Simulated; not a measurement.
# Li5Y, r2SCAN: a self-consistent calculation at fixed positions

Program: an electronic-structure code (development build), plane waves with its own PAW datasets. The cell is a known structure type with other elements put in, at an estimated volume. It was generated, and needn't be a real material.

## Input

Lengths are in Å, energies in eV and positions fractional. Keys for the starting density, mixing and convergence are left out.

```yaml
crystal:
  lattice:
    - [4.966872, 0.0, 0.0]
    - [-2.483436, 4.30144, 0.0]
    - [0.0, 0.0, 4.065789]
  atoms:
    - { symbol: Li, position: [0.5, 0.0, 0.5] }
    - { symbol: Li, position: [0.5, 0.5, 0.5] }
    - { symbol: Li, position: [0.0, 0.5, 0.5] }
    - { symbol: Li, position: [0.3333, 0.6667, 0.0] }
    - { symbol: Li, position: [0.6666, 0.3333, 0.0] }
    - { symbol: "Y", position: [0.0, 0.0, 0.0] }
kpoints:
  mp_grid: { grid: [4, 4, 5], shift: [0.0, 0.0, 0.0] }
magnetization:
  spin_polarized: false
scf:
  occupations: { method: tetrahedron }
  lower_state_search: "off"
hamiltonian:
  pseudopotentials: { kind: paw }
  xc: r2scan
basis:
  ecutwfc: 500
```

## Result

- Free energy: -4882.6256 eV per cell, -813.7709 eV per atom (its zero depends on the PAW datasets)
- Valence electrons: 26
- k-points at the start of the run: 21
- Spin: not polarised

Electrons near each atom are the smooth valence density's integral over a sphere (radii in Å: Li 1.40, Y 1.40). The spheres may overlap, only waves up to 11 Å⁻¹ are summed, and the values aren't ionic charges.

| Atom | Electrons |
|---|---|
| Li 1 | 2.97 |
| Li 2 | 2.97 |
| Li 3 | 2.97 |
| Li 4 | 3.06 |
| Li 5 | 3.06 |
| Y 6 | 8.88 |

Long-wave Fourier components of the smooth valence density, as its integral over the cell times exp(-iG·r), in electrons:

| h k l | d, Å | Re | Im |
|---|---|---|---|
| 0 1 0 | 4.301 | 2.71 | 0.00 |
| 1 0 0 | 4.301 | 2.71 | 0.00 |
| 1 -1 0 | 4.301 | 2.71 | 0.00 |
| 0 0 1 | 4.066 | 4.82 | 0.00 |
| 0 1 1 | 2.955 | 5.05 | 0.00 |
| 0 1 -1 | 2.955 | 5.05 | 0.00 |
| 1 0 1 | 2.955 | 5.05 | 0.00 |
| 1 0 -1 | 2.955 | 5.05 | 0.00 |
| 1 -1 1 | 2.955 | 5.05 | 0.00 |
| 1 -1 -1 | 2.955 | 5.05 | 0.00 |
| 1 1 0 | 2.483 | 5.69 | 0.00 |
| 1 -2 0 | 2.483 | 5.69 | 0.00 |
| 2 -1 0 | 2.483 | 5.69 | 0.00 |
| 0 2 0 | 2.151 | 6.44 | 0.00 |

This state isn't known to be the ground state.
